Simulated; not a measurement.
# Na4C2O6, a composed functional: a self-consistent calculation at fixed positions

Program: an electronic-structure code (development build), plane waves with its own PAW datasets. The cell is a slab in vacuum. It was generated, and needn't be a real material.

## Input

Lengths are in Å, energies in eV and positions fractional. Keys for the starting density, mixing and convergence are left out.

```yaml
crystal:
  lattice:
    - [5.150221, 0.0, 0.0]
    - [2.508842, -4.440177, 0.0]
    - [0.0, 0.0, 18.401861]
  atoms:
    - { symbol: Na, position: [0.023899, 0.005334, 0.029272] }
    - { symbol: Na, position: [0.091105, 0.067709, 0.188324] }
    - { symbol: Na, position: [0.709299, 0.721794, 0.108507] }
    - { symbol: Na, position: [0.449477, 0.435606, 0.26754] }
    - { symbol: C, position: [0.793239, 0.763254, 0.265499] }
    - { symbol: C, position: [0.384866, 0.36812, 0.107837] }
    - { symbol: O, position: [0.924558, 0.502024, 0.256861] }
    - { symbol: O, position: [0.658166, 0.242302, 0.117878] }
    - { symbol: O, position: [0.227787, 0.659112, 0.118586] }
    - { symbol: O, position: [0.507419, 0.909397, 0.259236] }
    - { symbol: O, position: [0.93006, 0.904109, 0.288607] }
    - { symbol: O, position: [0.247061, 0.248337, 0.086402] }
kpoints:
  mp_grid: { grid: [4, 4, 1], shift: [0.0, 0.0, 0.0] }
magnetization:
  spin_polarized: false
scf:
  occupations: { method: fermi_dirac, width: 0.1049 }
  lower_state_search: "off"
hamiltonian:
  pseudopotentials: { kind: paw }
  xc: { exchange: { rpbe: 0.4, b88: 0.6 }, correlation: pbe }
basis:
  ecutwfc: 420
```

## Result

- Free energy: -9874.5341 eV per cell, -822.8778 eV per atom (its zero depends on the PAW datasets)
- Energy extrapolated to zero smearing: -9874.4781 eV per cell
- Valence electrons: 80
- k-points at the start of the run: 10
- Spin: not polarised

Electrons near each atom are the smooth valence density's integral over a sphere (radii in Å: Na 1.40, C 1.06, O 0.95). The spheres may overlap, only waves up to 11 Å⁻¹ are summed, and the values aren't ionic charges.

| Atom | Electrons |
|---|---|
| Na 1 | 8.32 |
| Na 2 | 8.50 |
| Na 3 | 8.24 |
| Na 4 | 8.21 |
| C 5 | 6.49 |
| C 6 | 6.45 |
| O 7 | 6.14 |
| O 8 | 6.05 |
| O 9 | 5.97 |
| O 10 | 5.95 |
| O 11 | 5.90 |
| O 12 | 6.10 |

Long-wave Fourier components of the smooth valence density, as its integral over the cell times exp(-iG·r), in electrons:

| h k l | d, Å | Re | Im |
|---|---|---|---|
| 0 0 1 | 18.402 | 32.4 | -59.6 |
| 0 0 2 | 9.201 | -20.9 | -31.4 |
| 0 0 3 | 6.134 | -4.00 | 0.42 |
| 0 0 4 | 4.601 | 5.61 | -19.2 |
| 1 0 0 | 4.484 | 5.71 | -0.78 |
| 0 1 0 | 4.440 | 5.67 | 1.58 |
| 1 1 0 | 4.426 | 4.09 | 3.81 |
| 1 0 1 | 4.356 | 5.96 | -5.51 |
| 1 0 -1 | 4.356 | 3.45 | -3.11 |
| 0 1 1 | 4.316 | 8.02 | -4.25 |
| 0 1 -1 | 4.316 | 2.36 | -2.36 |
| 1 1 1 | 4.303 | 7.79 | -0.93 |
| 1 1 -1 | 4.303 | 1.32 | -0.69 |
| 1 0 2 | 4.031 | -0.70 | -4.96 |

This state isn't known to be the ground state.
